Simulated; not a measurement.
# ZnFeAs, PBE: a self-consistent calculation at fixed positions

Program: an electronic-structure code (development build), plane waves with its own PAW datasets. The cell is a known structure type with other elements put in, then strained and with its atoms displaced. It was generated, and needn't be a real material.

## Input

Lengths are in Å, energies in eV and positions fractional. Keys for the starting density, mixing and convergence are left out.

```yaml
crystal:
  lattice:
    - [0.000219, 2.564014, 2.602245]
    - [2.627301, -0.001298, 2.603762]
    - [2.686082, 2.624313, -0.060079]
  atoms:
    - { symbol: Zn, position: [0.647114, 0.810666, 0.689301] }
    - { symbol: Fe, position: [0.312708, 0.252302, 0.233641] }
    - { symbol: As, position: [0.983683, 0.015969, 0.99511] }
kpoints:
  mp_grid: { grid: [6, 6, 6], shift: [0.0, 0.0, 0.0] }
magnetization:
  spin_polarized: false
scf:
  occupations: { method: fermi_dirac }
  lower_state_search: "off"
hamiltonian:
  pseudopotentials: { kind: paw }
  xc: pbe
basis:
  ecutwfc: 420
```

## Result

- Free energy: -12651.7347 eV per cell, -4217.2449 eV per atom (its zero depends on the PAW datasets)
- Energy extrapolated to zero smearing: -12651.6969 eV per cell
- Valence electrons: 43
- k-points at the start of the run: 112
- Spin: not polarised

Electrons near each atom are the smooth valence density's integral over a sphere (radii in Å: Zn 1.40, Fe 1.40, As 1.40). The spheres may overlap, only waves up to 11 Å⁻¹ are summed, and the values aren't ionic charges.

| Atom | Electrons |
|---|---|
| Zn 1 | 12.67 |
| Fe 2 | 16.88 |
| As 3 | 15.48 |

Long-wave Fourier components of the smooth valence density, as its integral over the cell times exp(-iG·r), in electrons:

| h k l | d, Å | Re | Im |
|---|---|---|---|
| 0 0 1 | 3.103 | 8.30 | -3.46 |
| 0 1 0 | 3.013 | 13.1 | -4.77 |
| 1 1 1 | 3.010 | 18.7 | 4.65 |
| 1 0 0 | 3.009 | 0.40 | -2.94 |
| 0 1 1 | 2.656 | -9.25 | -1.61 |
| 1 1 0 | 2.632 | -8.06 | 2.23 |
| 1 0 1 | 2.594 | -5.00 | -2.35 |
| 1 0 -1 | 1.890 | 19.4 | -1.72 |
| 1 1 2 | 1.876 | 17.5 | 3.98 |
| 0 1 -1 | 1.869 | 18.7 | -5.91 |
| 1 2 1 | 1.849 | 19.7 | -1.33 |
| 1 -1 0 | 1.835 | 16.5 | 3.48 |
| 2 1 1 | 1.826 | 13.8 | 1.57 |
| 0 1 2 | 1.620 | 6.23 | 1.45 |

This state isn't known to be the ground state.
